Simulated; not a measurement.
# Cl6Dy2, PBE +U: a self-consistent calculation at fixed positions

Program: an electronic-structure code (development build), plane waves with its own PAW datasets. The cell is strained, with displaced atoms. It was generated, and needn't be a real material.

## Input

Lengths are in Å, energies in eV and positions fractional. Keys for the starting density, mixing and convergence are left out.

```yaml
crystal:
  lattice:
    - [3.7246, -0.039636, 0.038533]
    - [1.92366, -5.89482, 0.189995]
    - [-0.085902, 0.245855, -8.505893]
  atoms:
    - { symbol: Cl, position: [0.58175, 0.831827, 0.749756] }
    - { symbol: Cl, position: [0.408469, 0.183797, 0.244149] }
    - { symbol: Cl, position: [0.135549, 0.692677, 0.443648] }
    - { symbol: Cl, position: [0.84932, 0.311478, 0.934558] }
    - { symbol: Cl, position: [0.877672, 0.298723, 0.575687] }
    - { symbol: Cl, position: [0.120296, 0.707723, 0.060872] }
    - { symbol: Dy, position: [0.23714, 0.516605, 0.739976] }
    - { symbol: Dy, position: [0.736746, 0.473587, 0.244028] }
kpoints:
  mp_grid: { grid: [5, 3, 2], shift: [0.0, 0.0, 0.0] }
magnetization:
  spin_polarized: false
scf:
  occupations: { method: gaussian, width: 0.0282 }
hamiltonian:
  pseudopotentials: { kind: paw }
  xc: pbe
  hubbard:
    projectors: all-electron-ortho-atomic
    sites: [{ species: Dy, l: f, u_eff: 2.77 }]
basis:
  ecutwfc: 420
```

## Result

- Free energy: -27692.5915 eV per cell, -3461.5739 eV per atom (its zero depends on the PAW datasets)
- Energy extrapolated to zero smearing: -27692.5876 eV per cell
- Valence electrons: 82
- k-points at the start of the run: 16
- Spin: not polarised

Electrons near each atom are the smooth valence density's integral over a sphere (radii in Å: Cl 1.28, Dy 1.40). The spheres may overlap, only waves up to 11 Å⁻¹ are summed, and the values aren't ionic charges.

| Atom | Electrons |
|---|---|
| Cl 1 | 6.25 |
| Cl 2 | 6.31 |
| Cl 3 | 6.26 |
| Cl 4 | 6.26 |
| Cl 5 | 6.29 |
| Cl 6 | 6.22 |
| Dy 7 | 17.83 |
| Dy 8 | 17.82 |

Eigenvalues of the Hubbard occupation matrices (for one spin):

- Dy 7 4f: 0.03 0.05 0.59 1.00 1.00 1.00 1.00
- Dy 8 4f: 0.02 0.04 0.62 1.00 1.00 1.00 1.00

Long-wave Fourier components of the smooth valence density, as the integral over the cell of the density times exp(-iG·r), in electrons:

| h k l | d, Å | Re | Im |
|---|---|---|---|
| 0 0 1 | 8.494 | -0.11 | 0.88 |
| 0 1 0 | 5.867 | -36.2 | -1.13 |
| 0 1 -1 | 4.963 | 6.56 | -0.34 |
| 0 1 1 | 4.702 | -5.35 | -0.31 |
| 0 0 2 | 4.247 | -26.5 | -4.04 |
| 1 1 0 | 3.570 | 4.75 | 0.67 |
| 0 1 -2 | 3.538 | 20.3 | -0.31 |
| 1 0 0 | 3.529 | 4.15 | 0.07 |
| 0 1 2 | 3.350 | 19.1 | 4.17 |
| 1 1 -1 | 3.334 | 16.8 | 1.57 |
| 1 0 -1 | 3.260 | -18.1 | -0.28 |
| 1 0 1 | 3.257 | 17.2 | 4.32 |
| 1 1 1 | 3.249 | -16.0 | -3.95 |
| 0 2 0 | 2.933 | 9.22 | 2.27 |

This state isn't known to be the ground state. Spin polarisation was switched off, and a magnetic state may lie much lower.
